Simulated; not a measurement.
# S8Pr4Cu4, a composed functional: a self-consistent calculation at fixed positions

Program: an electronic-structure code (development build), plane waves with its own PAW datasets. The cell is a known structure type with other elements put in, at an estimated volume. It was generated, and needn't be a real material.

## Input

Lengths are in Å, energies in eV and positions fractional. Keys for the starting density, mixing and convergence are left out.

```yaml
crystal:
  lattice:
    - [13.400714, 0.0, 0.0]
    - [0.0, 3.984773, 0.0]
    - [0.0, 0.0, 6.360514]
  atoms:
    - { symbol: S, position: [0.4614, 0.25, 0.7631] }
    - { symbol: S, position: [0.0386, 0.75, 0.2631] }
    - { symbol: S, position: [0.9614, 0.25, 0.7369] }
    - { symbol: S, position: [0.5386, 0.75, 0.2369] }
    - { symbol: S, position: [0.2904, 0.25, 0.2282] }
    - { symbol: S, position: [0.2096, 0.75, 0.7282] }
    - { symbol: S, position: [0.7904, 0.25, 0.2718] }
    - { symbol: S, position: [0.7096, 0.75, 0.7718] }
    - { symbol: Pr, position: [0.13486, 0.25, 0.49455] }
    - { symbol: Pr, position: [0.36514, 0.75, 0.99455] }
    - { symbol: Pr, position: [0.63486, 0.25, 0.00545] }
    - { symbol: Pr, position: [0.86514, 0.75, 0.50545] }
    - { symbol: Cu, position: [0.4443, 0.25, 0.3944] }
    - { symbol: Cu, position: [0.0557, 0.75, 0.8944] }
    - { symbol: Cu, position: [0.9443, 0.25, 0.1056] }
    - { symbol: Cu, position: [0.5557, 0.75, 0.6056] }
kpoints:
  mp_grid: { grid: [2, 5, 3], shift: [0.0, 0.0, 0.5] }
magnetization:
  spin_polarized: false
scf:
  occupations: { method: fermi_dirac }
  lower_state_search: "off"
hamiltonian:
  pseudopotentials: { kind: paw }
  xc:
    exchange: { pbe: { weight: 1.0, kappa: 0.904, mu: 0.1008 } }
    correlation: pbesol
basis:
  ecutwfc: 420
```

## Result

- Free energy: -60639.2756 eV per cell, -3789.9547 eV per atom (its zero depends on the PAW datasets)
- Energy extrapolated to zero smearing: -60638.3399 eV per cell
- Valence electrons: 176
- k-points at the start of the run: 12
- Spin: not polarised

Electrons near each atom are the smooth valence density's integral over a sphere (radii in Å: S 1.32, Pr 1.40, Cu 1.40). The spheres may overlap, only waves up to 11 Å⁻¹ are summed, and the values aren't ionic charges.

| Atom | Electrons |
|---|---|
| S 1 | 5.42 |
| S 2 | 5.42 |
| S 3 | 5.42 |
| S 4 | 5.42 |
| S 5 | 5.46 |
| S 6 | 5.46 |
| S 7 | 5.46 |
| S 8 | 5.46 |
| Pr 9 | 10.53 |
| Pr 10 | 10.53 |
| Pr 11 | 10.53 |
| Pr 12 | 10.53 |
| Cu 13 | 18.47 |
| Cu 14 | 18.47 |
| Cu 15 | 18.47 |
| Cu 16 | 18.47 |

Long-wave Fourier components of the smooth valence density, as its integral over the cell times exp(-iG·r), in electrons:

| h k l | d, Å | Re | Im |
|---|---|---|---|
| 2 0 0 | 6.700 | 49.4 | 0.00 |
| 1 0 1 | 5.746 | 23.1 | 0.00 |
| 1 0 -1 | 5.746 | 23.1 | 0.00 |
| 2 0 1 | 4.613 | 25.8 | 0.00 |
| 2 0 -1 | 4.613 | -25.8 | 0.00 |
| 3 0 1 | 3.655 | 48.5 | 0.00 |
| 3 0 -1 | 3.655 | 48.5 | 0.00 |
| 2 1 0 | 3.425 | 25.5 | 0.00 |
| 2 -1 0 | 3.425 | -25.5 | 0.00 |
| 0 1 1 | 3.377 | -38.4 | 0.00 |
| 0 1 -1 | 3.377 | 38.4 | 0.00 |
| 4 0 0 | 3.350 | -1.20 | 0.00 |
| 1 1 1 | 3.275 | 33.2 | 0.00 |
| 1 1 -1 | 3.275 | 33.2 | 0.00 |

This state isn't known to be the ground state.
